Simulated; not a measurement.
# Bi2NdBrO4, a composed functional: a self-consistent calculation at fixed positions

Program: an electronic-structure code (development build), plane waves with its own PAW datasets. The cell is a known structure type with other elements put in, then strained and with its atoms displaced. It was generated, and needn't be a real material.

## Input

Lengths are in Å, energies in eV and positions fractional. Keys for the starting density, mixing and convergence are left out.

```yaml
crystal:
  lattice:
    - [3.967442, 0.033765, 0.008894]
    - [0.033765, 3.892551, -0.015619]
    - [0.020852, -0.036618, 9.142358]
  atoms:
    - { symbol: Bi, position: [0.505752, 0.533429, 0.70931] }
    - { symbol: Bi, position: [0.499039, 0.504638, 0.284662] }
    - { symbol: Nd, position: [0.999052, 0.999402, 0.002115] }
    - { symbol: Br, position: [0.999175, 0.994637, 0.510369] }
    - { symbol: O, position: [0.51282, 0.007809, 0.841592] }
    - { symbol: O, position: [0.008037, 0.490787, 0.837177] }
    - { symbol: O, position: [0.4715, 0.995769, 0.149207] }
    - { symbol: O, position: [0.983417, 0.500949, 0.16167] }
kpoints:
  mp_grid: { grid: [5, 5, 2], shift: [0.0, 0.0, 0.5] }
magnetization:
  spin_polarized: false
scf:
  occupations: { method: fermi_dirac }
  lower_state_search: "off"
hamiltonian:
  pseudopotentials: { kind: paw }
  xc: { exchange: { slater: 0.11, b88: 0.89 }, correlation: vwn5 }
basis:
  ecutwfc: 420
```

## Result

- Free energy: -37496.4520 eV per cell, -4687.0565 eV per atom (its zero depends on the PAW datasets)
- Energy extrapolated to zero smearing: -37496.1725 eV per cell
- Valence electrons: 75
- k-points at the start of the run: 25
- Spin: not polarised

Electrons near each atom are the smooth valence density's integral over a sphere (radii in Å: Bi 1.40, Nd 1.40, Br 1.40, O 0.95). The spheres may overlap, only waves up to 11 Å⁻¹ are summed, and the values aren't ionic charges.

| Atom | Electrons |
|---|---|
| Bi 1 | 12.68 |
| Bi 2 | 12.67 |
| Nd 3 | 11.55 |
| Br 4 | 6.14 |
| O 5 | 5.69 |
| O 6 | 5.68 |
| O 7 | 5.69 |
| O 8 | 5.70 |

Long-wave Fourier components of the smooth valence density, as its integral over the cell times exp(-iG·r), in electrons:

| h k l | d, Å | Re | Im |
|---|---|---|---|
| 0 0 1 | 9.142 | 12.7 | 0.38 |
| 0 0 2 | 4.571 | -13.5 | -1.85 |
| 1 0 0 | 3.967 | -6.67 | 0.14 |
| 0 1 0 | 3.892 | -6.52 | 2.11 |
| 1 0 1 | 3.645 | 7.54 | -0.16 |
| 1 0 -1 | 3.633 | 9.10 | -0.25 |
| 0 1 -1 | 3.591 | 10.1 | -1.39 |
| 0 1 1 | 3.571 | 8.02 | -0.27 |
| 0 0 3 | 3.047 | -3.92 | 0.04 |
| 1 0 2 | 3.003 | 22.2 | -0.05 |
| 1 0 -2 | 2.989 | 22.7 | -0.25 |
| 0 1 -2 | 2.975 | 22.6 | -1.05 |
| 0 1 2 | 2.952 | 24.9 | -1.53 |
| 1 1 0 | 2.802 | 5.67 | -2.56 |

This state isn't known to be the ground state.
